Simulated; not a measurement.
# Sb2Te2I2, r2SCAN: a self-consistent calculation at fixed positions

Program: an electronic-structure code (development build), plane waves with its own PAW datasets. The cell matches entry 1008205 of the Crystallography Open Database, at 1.030 times its volume per atom.

## Input

Lengths are in Å, energies in eV and positions fractional. Keys for the starting density, mixing and convergence are left out.

```yaml
crystal:
  lattice:
    - [7.64525, 0.0, 0.0]
    - [0.413187, 6.024397, 3.970521]
    - [-1.189872, -1.025817, 3.970521]
  atoms:
    - { symbol: Sb, position: [0.75337, 0.51507, 0.61913] }
    - { symbol: Sb, position: [0.24663, 0.48493, 0.38087] }
    - { symbol: Te, position: [0.09445, 0.25352, 0.92048] }
    - { symbol: Te, position: [0.90555, 0.74648, 0.07952] }
    - { symbol: I, position: [0.63647, 0.20036, 0.21804] }
    - { symbol: I, position: [0.36353, 0.79964, 0.78196] }
kpoints:
  mp_grid: { grid: [3, 3, 5], shift: [0.0, 0.5, 0.0] }
magnetization:
  spin_polarized: false
scf:
  occupations: { method: fermi_dirac }
  lower_state_search: "off"
hamiltonian:
  pseudopotentials: { kind: paw }
  xc: r2scan
basis:
  ecutwfc: 500
```

## Result

- Free energy: -42045.4881 eV per cell, -7007.5814 eV per atom (its zero depends on the PAW datasets)
- Energy extrapolated to zero smearing: -42045.4878 eV per cell
- Valence electrons: 96
- k-points at the start of the run: 23
- Spin: not polarised

Electrons near each atom are the smooth valence density's integral over a sphere (radii in Å: Sb 1.40, Te 1.40, I 1.40). The spheres may overlap, only waves up to 11 Å⁻¹ are summed, and the values aren't ionic charges.

| Atom | Electrons |
|---|---|
| Sb 1 | 12.87 |
| Sb 2 | 12.87 |
| Te 3 | 14.05 |
| Te 4 | 14.05 |
| I 5 | 15.06 |
| I 6 | 15.06 |

Long-wave Fourier components of the smooth valence density, as the integral over the cell of the density times exp(-iG·r), in electrons:

| h k l | d, Å | Re | Im |
|---|---|---|---|
| 1 0 0 | 7.257 | 4.20 | 0.00 |
| 0 1 0 | 6.826 | -17.5 | 0.00 |
| 1 1 0 | 5.398 | -3.28 | 0.00 |
| 1 -1 0 | 4.634 | -9.53 | 0.00 |
| 1 0 -1 | 3.971 | 3.11 | 0.00 |
| 0 1 1 | 3.970 | 3.11 | 0.00 |
| 0 0 1 | 3.880 | 9.32 | 0.00 |
| 1 -1 -1 | 3.877 | 9.31 | 0.00 |
| 2 0 0 | 3.629 | -15.3 | 0.00 |
| 2 1 0 | 3.427 | -22.5 | 0.00 |
| 0 2 0 | 3.413 | -19.8 | 0.00 |
| 1 2 0 | 3.287 | 9.08 | 0.00 |
| 1 1 1 | 3.190 | 31.8 | 0.00 |
| 2 0 -1 | 3.188 | 31.8 | 0.00 |

This state isn't known to be the ground state.
